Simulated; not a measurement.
# O3V, a composed functional: a self-consistent calculation at fixed positions

Program: an electronic-structure code (development build), plane waves with its own PAW datasets. The system is an isolated atom, molecule or cluster in a periodic box.

## Input

Lengths are in Å, energies in eV and positions fractional. Keys for the starting density, mixing and convergence are left out.

```yaml
crystal:
  lattice:
    - [10.302981, 0.0, 0.0]
    - [0.0, 9.816503, 0.0]
    - [0.0, 0.0, 10.5408]
  atoms:
    - { symbol: O, position: [0.392524342, 0.411976746, 0.61633168] }
    - { symbol: V, position: [0.447833862, 0.542011301, 0.53374234] }
    - { symbol: O, position: [0.461404523, 0.488617122, 0.38366832] }
    - { symbol: O, position: [0.607475658, 0.588023254, 0.589535685] }
kpoints:
  mp_grid: { grid: [1, 1, 1], shift: [0, 0, 0] }
magnetization:
  spin_polarized: false
scf:
  occupations: { method: fermi_dirac }
hamiltonian:
  pseudopotentials: { kind: paw }
  xc:
    exchange: pbe
    correlation: pbe
    exx: { coeff: 0.381, omega: 0.247 }
basis:
  ecutwfc: 420
```

## Result

- Free energy: -4605.7342 eV per cell, -1151.4336 eV per atom (its zero depends on the PAW datasets)
- Valence electrons: 31
- k-points at the start of the run: 1
- Spin: not polarised

Electrons near each atom are the smooth valence density's integral over a sphere (radii in Å: O 0.95, V 1.40). The spheres may overlap, only waves up to 11 Å⁻¹ are summed, and the values aren't ionic charges.

| Atom | Electrons |
|---|---|
| O 1 | 5.61 |
| V 2 | 13.95 |
| O 3 | 5.57 |
| O 4 | 5.43 |

Long-wave Fourier components of the smooth valence density, as its integral over the cell times exp(-iG·r), in electrons:

| h k l | d, Å | Re | Im |
|---|---|---|---|
| 0 0 1 | 10.541 | -25.6 | 5.68 |
| 1 0 0 | 10.303 | -26.5 | -5.08 |
| 0 1 0 | 9.816 | -27.6 | 2.40 |
| 1 0 1 | 7.368 | 22.2 | 0.16 |
| 1 0 -1 | 7.368 | 21.7 | 8.00 |
| 0 1 1 | 7.184 | 22.5 | -7.03 |
| 0 1 -1 | 7.184 | 23.3 | 1.67 |
| 1 1 0 | 7.107 | 20.6 | 2.59 |
| 1 -1 0 | 7.107 | 27.0 | 7.05 |
| 1 1 1 | 5.893 | -17.2 | -0.62 |
| 1 1 -1 | 5.893 | -17.8 | -2.34 |
| 1 -1 1 | 5.893 | -22.8 | -1.38 |
| 1 -1 -1 | 5.893 | -21.5 | -11.3 |
| 0 0 2 | 5.270 | 13.0 | -9.29 |

This state isn't known to be the ground state.
